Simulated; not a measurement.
# F6Be2K2, PBE: a self-consistent calculation at fixed positions

Program: an electronic-structure code (development build), plane waves with its own PAW datasets. The cell is a known structure type with other elements put in, then strained and with its atoms displaced. It was generated, and needn't be a real material.

## Input

Lengths are in Å, energies in eV and positions fractional. Keys for the starting density, mixing and convergence are left out.

```yaml
crystal:
  lattice:
    - [-2.900749, 2.885931, 3.841437]
    - [2.88897, -2.89472, 3.839182]
    - [2.898595, 2.892567, -3.848068]
  atoms:
    - { symbol: F, position: [0.730529, 0.261236, 0.476368] }
    - { symbol: F, position: [0.2645, 0.749545, 0.516047] }
    - { symbol: Be, position: [0.484624, 0.999893, 0.489317] }
    - { symbol: Be, position: [0.992286, 0.486588, 0.490566] }
    - { symbol: K, position: [0.268561, 0.251733, 0.010093] }
    - { symbol: K, position: [0.737482, 0.744786, 0.990201] }
    - { symbol: F, position: [0.715208, 0.218721, 0.962514] }
    - { symbol: F, position: [0.248457, 0.292696, 0.542954] }
    - { symbol: F, position: [0.257148, 0.785904, 0.039911] }
    - { symbol: F, position: [0.757496, 0.749606, 0.518232] }
kpoints:
  mp_grid: { grid: [4, 4, 5], shift: [0.0, 0.0, 0.0] }
magnetization:
  spin_polarized: false
scf:
  occupations: { method: fermi_dirac }
  lower_state_search: "off"
hamiltonian:
  pseudopotentials: { kind: paw }
  xc: pbe
basis:
  ecutwfc: 420
```

## Result

- Free energy: -8121.6224 eV per cell, -812.1622 eV per atom (its zero depends on the PAW datasets)
- Energy extrapolated to zero smearing: -8121.6224 eV per cell
- Valence electrons: 64
- k-points at the start of the run: 42
- Spin: not polarised

Electrons near each atom are the smooth valence density's integral over a sphere (radii in Å: F 0.96, Be 1.31, K 1.40). The spheres may overlap, only waves up to 11 Å⁻¹ are summed, and the values aren't ionic charges.

| Atom | Electrons |
|---|---|
| F 1 | 6.71 |
| F 2 | 6.70 |
| Be 3 | 1.74 |
| Be 4 | 1.77 |
| K 5 | 7.87 |
| K 6 | 7.86 |
| F 7 | 6.69 |
| F 8 | 6.70 |
| F 9 | 6.70 |
| F 10 | 6.68 |

Long-wave Fourier components of the smooth valence density, as its integral over the cell times exp(-iG·r), in electrons:

| h k l | d, Å | Re | Im |
|---|---|---|---|
| 1 0 -1 | 4.629 | -0.62 | -0.08 |
| 0 1 -1 | 4.623 | 2.94 | -0.03 |
| 0 1 0 | 4.615 | 0.22 | 0.17 |
| 1 0 0 | 4.612 | -4.00 | -0.18 |
| 1 -1 0 | 4.091 | -1.16 | -0.87 |
| 0 0 1 | 4.088 | -1.16 | 1.88 |
| 1 1 -1 | 3.840 | 1.15 | 2.16 |
| 1 -1 -1 | 2.894 | 0.90 | -4.36 |
| 1 -1 1 | 2.889 | -0.79 | 0.35 |
| 1 1 -2 | 2.804 | 0.61 | -2.17 |
| 2 0 -1 | 2.801 | 0.68 | 0.09 |
| 0 2 -1 | 2.799 | 0.37 | -1.77 |
| 1 1 0 | 2.794 | 0.26 | 2.10 |
| 1 0 -2 | 2.454 | 6.68 | 0.94 |

This state isn't known to be the ground state.
